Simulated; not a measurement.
# Cs2InTlCl6, r2SCAN: a self-consistent calculation at fixed positions

Program: an electronic-structure code (development build), plane waves with its own PAW datasets. The cell is a known structure type with other elements put in, at an estimated volume. It was generated, and needn't be a real material.

## Input

Lengths are in Å, energies in eV and positions fractional. Keys for the starting density, mixing and convergence are left out.

```yaml
crystal:
  lattice:
    - [0.0, 5.262081, 5.262081]
    - [5.262081, 0.0, 5.262081]
    - [5.262081, 5.262081, 0.0]
  atoms:
    - { symbol: Cs, position: [0.25, 0.25, 0.25] }
    - { symbol: Cs, position: [0.75, 0.75, 0.75] }
    - { symbol: In, position: [0.0, 0.0, 0.0] }
    - { symbol: Tl, position: [0.5, 0.5, 0.5] }
    - { symbol: Cl, position: [0.76021, 0.23979, 0.23979] }
    - { symbol: Cl, position: [0.23979, 0.76021, 0.23979] }
    - { symbol: Cl, position: [0.23979, 0.76021, 0.76021] }
    - { symbol: Cl, position: [0.76021, 0.23979, 0.76021] }
    - { symbol: Cl, position: [0.23979, 0.23979, 0.76021] }
    - { symbol: Cl, position: [0.76021, 0.76021, 0.23979] }
kpoints:
  mp_grid: { grid: [3, 3, 3], shift: [0.0, 0.0, 0.0] }
magnetization:
  spin_polarized: false
scf:
  occupations: { method: methfessel_paxton, width: 0.1722 }
  lower_state_search: "off"
hamiltonian:
  pseudopotentials: { kind: paw }
  xc: r2scan
basis:
  ecutwfc: 500
```

## Result

- Free energy: -34960.2256 eV per cell, -3496.0226 eV per atom (its zero depends on the PAW datasets)
- Energy extrapolated to zero smearing: -34960.2256 eV per cell
- Valence electrons: 86
- k-points at the start of the run: 4
- Spin: not polarised

Electrons near each atom are the smooth valence density's integral over a sphere (radii in Å: Cs 1.40, In 1.40, Tl 1.40, Cl 1.28). The spheres may overlap, only waves up to 11 Å⁻¹ are summed, and the values aren't ionic charges.

| Atom | Electrons |
|---|---|
| Cs 1 | 6.67 |
| Cs 2 | 6.67 |
| In 3 | 11.39 |
| Tl 4 | 11.34 |
| Cl 5 | 6.27 |
| Cl 6 | 6.27 |
| Cl 7 | 6.27 |
| Cl 8 | 6.27 |
| Cl 9 | 6.27 |
| Cl 10 | 6.27 |

Long-wave Fourier components of the smooth valence density, as its integral over the cell times exp(-iG·r), in electrons:

| h k l | d, Å | Re | Im |
|---|---|---|---|
| 0 0 1 | 6.076 | 2.40 | 0.00 |
| 0 1 0 | 6.076 | 2.40 | 0.00 |
| 1 0 0 | 6.076 | 2.40 | 0.00 |
| 1 1 1 | 6.076 | 2.40 | 0.00 |
| 0 1 1 | 5.262 | 20.1 | 0.00 |
| 1 0 1 | 5.262 | 20.1 | 0.00 |
| 1 1 0 | 5.262 | 20.1 | 0.00 |
| 0 1 -1 | 3.721 | 16.7 | 0.00 |
| 1 0 -1 | 3.721 | 16.7 | 0.00 |
| 1 1 2 | 3.721 | 16.7 | 0.00 |
| 1 2 1 | 3.721 | 16.7 | 0.00 |
| 1 -1 0 | 3.721 | 16.7 | 0.00 |
| 2 1 1 | 3.721 | 16.7 | 0.00 |
| 0 1 2 | 3.173 | -0.03 | 0.00 |

This state isn't known to be the ground state.
